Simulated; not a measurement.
# Si2LuRh2, a composed functional: a self-consistent calculation at fixed positions

Program: an electronic-structure code (development build), plane waves with its own PAW datasets. The cell is strained, with displaced atoms. It was generated, and needn't be a real material.

## Input

Lengths are in Å, energies in eV and positions fractional. Keys for the starting density, mixing and convergence are left out.

```yaml
crystal:
  lattice:
    - [0.00613, 4.005432, -0.000673]
    - [4.005449, 0.00613, 0.000368]
    - [2.005338, 2.006607, -4.912527]
  atoms:
    - { symbol: Si, position: [0.364283, 0.349562, 0.279173] }
    - { symbol: Si, position: [0.649411, 0.65502, 0.743469] }
    - { symbol: Lu, position: [0.951862, 0.993585, 0.011974] }
    - { symbol: Rh, position: [0.761125, 0.24192, 0.48242] }
    - { symbol: Rh, position: [0.226985, 0.740117, 0.5121] }
kpoints:
  mp_grid: { grid: [3, 3, 3], shift: [0, 0, 0] }
magnetization:
  spin_polarized: false
scf:
  occupations: { method: fermi_dirac }
hamiltonian:
  pseudopotentials: { kind: paw }
  xc: { exchange: pbe, correlation: pbe, exx: { coeff: 0.409 } }
basis:
  ecutwfc: 420
```

## Result

The hybrid ran on the mesh above. Its free energy and density were then corrected to a 5×5×4 mesh, by adding the change that a PBE run showed between the two meshes.

- Free energy: -28818.5357 eV per cell, -5763.7071 eV per atom (its zero depends on the PAW datasets)
- Valence electrons: 67
- k-points at the start of the run: 14
- Spin: not polarised

Electrons near each atom are the smooth valence density's integral over a sphere (radii in Å: Si 1.40, Lu 1.40, Rh 1.40). The spheres may overlap, only waves up to 11 Å⁻¹ are summed, and the values aren't ionic charges.

| Atom | Electrons |
|---|---|
| Si 1 | 4.25 |
| Si 2 | 4.10 |
| Lu 3 | 22.76 |
| Rh 4 | 16.90 |
| Rh 5 | 16.88 |

Long-wave Fourier components of the smooth valence density, as its integral over the cell times exp(-iG·r), in electrons:

| h k l | d, Å | Re | Im |
|---|---|---|---|
| 0 0 1 | 4.912 | -7.70 | -2.05 |
| 1 0 1 | 3.709 | 15.8 | 4.59 |
| 0 1 0 | 3.709 | 17.0 | 0.79 |
| 0 1 1 | 3.709 | 14.3 | -0.60 |
| 1 0 0 | 3.709 | 18.8 | 5.92 |
| 1 1 1 | 2.837 | -2.71 | 1.82 |
| 1 -1 0 | 2.828 | -2.65 | 4.61 |
| 1 0 2 | 2.536 | 14.6 | 2.05 |
| 0 1 -1 | 2.536 | 18.1 | 1.89 |
| 0 1 2 | 2.535 | 19.4 | -1.52 |
| 1 0 -1 | 2.535 | 11.6 | 5.62 |
| 1 1 2 | 2.457 | 32.2 | 5.11 |
| 1 1 0 | 2.456 | 31.2 | 6.73 |
| 0 0 2 | 2.456 | 31.0 | -1.51 |

This state isn't known to be the ground state.
